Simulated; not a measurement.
# F6NbHf, PBE with spin-orbit coupling: a self-consistent calculation at fixed positions

Program: an electronic-structure code (development build), plane waves with its own PAW datasets. The cell is a known structure type with other elements put in, at an estimated volume. It was generated, and needn't be a real material.

## Input

Lengths are in Å, energies in eV and positions fractional. Keys for the starting density, mixing and convergence are left out.

```yaml
crystal:
  lattice:
    - [0.0, 4.057274, 4.057274]
    - [4.057274, 0.0, 4.057274]
    - [4.057274, 4.057274, 0.0]
  atoms:
    - { symbol: F, position: [0.24491, 0.24491, 0.75509] }
    - { symbol: F, position: [0.75509, 0.75509, 0.24491] }
    - { symbol: F, position: [0.75509, 0.24491, 0.24491] }
    - { symbol: F, position: [0.24491, 0.75509, 0.75509] }
    - { symbol: F, position: [0.24491, 0.75509, 0.24491] }
    - { symbol: F, position: [0.75509, 0.24491, 0.75509] }
    - { symbol: Nb, position: [0.5, 0.5, 0.5], spin: 1, spin_axis: [0.0, 0.70711, 0.70711] }
    - { symbol: Hf, position: [0.0, 0.0, 0.0] }
kpoints:
  mp_grid: { grid: [4, 4, 4], shift: [0.0, 0.0, 0.0] }
magnetization:
  noncollinear: true
  spin_orbit: true
scf:
  occupations: { method: gaussian, width: 0.0124 }
hamiltonian:
  pseudopotentials: { kind: paw_fr }
  xc: pbe
basis:
  ecutwfc: 420
```

## Result

- Free energy: -25150.6934 eV per cell, -3143.8367 eV per atom (its zero depends on the PAW datasets)
- Energy extrapolated to zero smearing: -25150.6934 eV per cell
- Valence electrons: 81
- k-points at the start of the run: 18
- Spin: spinor wavefunctions
- Total spin moment of the cell: about (0.0, 2.1, 2.1) μB

Electrons near each atom are the smooth valence density's integral over a sphere (radii in Å: F 0.96, Nb 1.40, Hf 1.40). The spheres may overlap, only waves up to 11 Å⁻¹ are summed, and the values aren't ionic charges. The spin moments are the program's own, under a smooth weight round each atom that overlaps its neighbours', so an atom can show some of a neighbour's spin and they needn't add up to the total.

| Atom | Electrons | Spin moment (x, y, z), μB |
|---|---|---|
| F 1 | 6.79 | 0.00, 0.12, 0.12 |
| F 2 | 6.79 | 0.00, 0.12, 0.12 |
| F 3 | 6.79 | 0.00, 0.12, 0.12 |
| F 4 | 6.79 | 0.00, 0.12, 0.12 |
| F 5 | 6.79 | 0.00, 0.12, 0.12 |
| F 6 | 6.79 | 0.00, 0.12, 0.12 |
| Nb 7 | 11.74 | 0.00, 1.19, 1.19 |
| Hf 8 | 24.67 | 0.00, 0.13, 0.13 |

Long-wave Fourier components of the smooth valence density, as its integral over the cell times exp(-iG·r), in electrons:

| h k l | d, Å | Re | Im |
|---|---|---|---|
| 0 0 1 | 4.685 | 12.9 | 0.00 |
| 0 1 0 | 4.685 | 12.9 | 0.00 |
| 1 0 0 | 4.685 | 12.9 | 0.00 |
| 1 1 1 | 4.685 | 12.9 | 0.00 |
| 0 1 1 | 4.057 | 41.3 | 0.00 |
| 1 0 1 | 4.057 | 41.3 | 0.00 |
| 1 1 0 | 4.057 | 41.3 | 0.00 |
| 0 1 -1 | 2.869 | 12.7 | 0.00 |
| 1 0 -1 | 2.869 | 12.7 | 0.00 |
| 1 1 2 | 2.869 | 12.7 | 0.00 |
| 1 2 1 | 2.869 | 12.7 | 0.00 |
| 1 -1 0 | 2.869 | 12.7 | 0.00 |
| 2 1 1 | 2.869 | 12.7 | 0.00 |
| 0 1 2 | 2.447 | 9.27 | 0.00 |

This state isn't known to be the ground state.
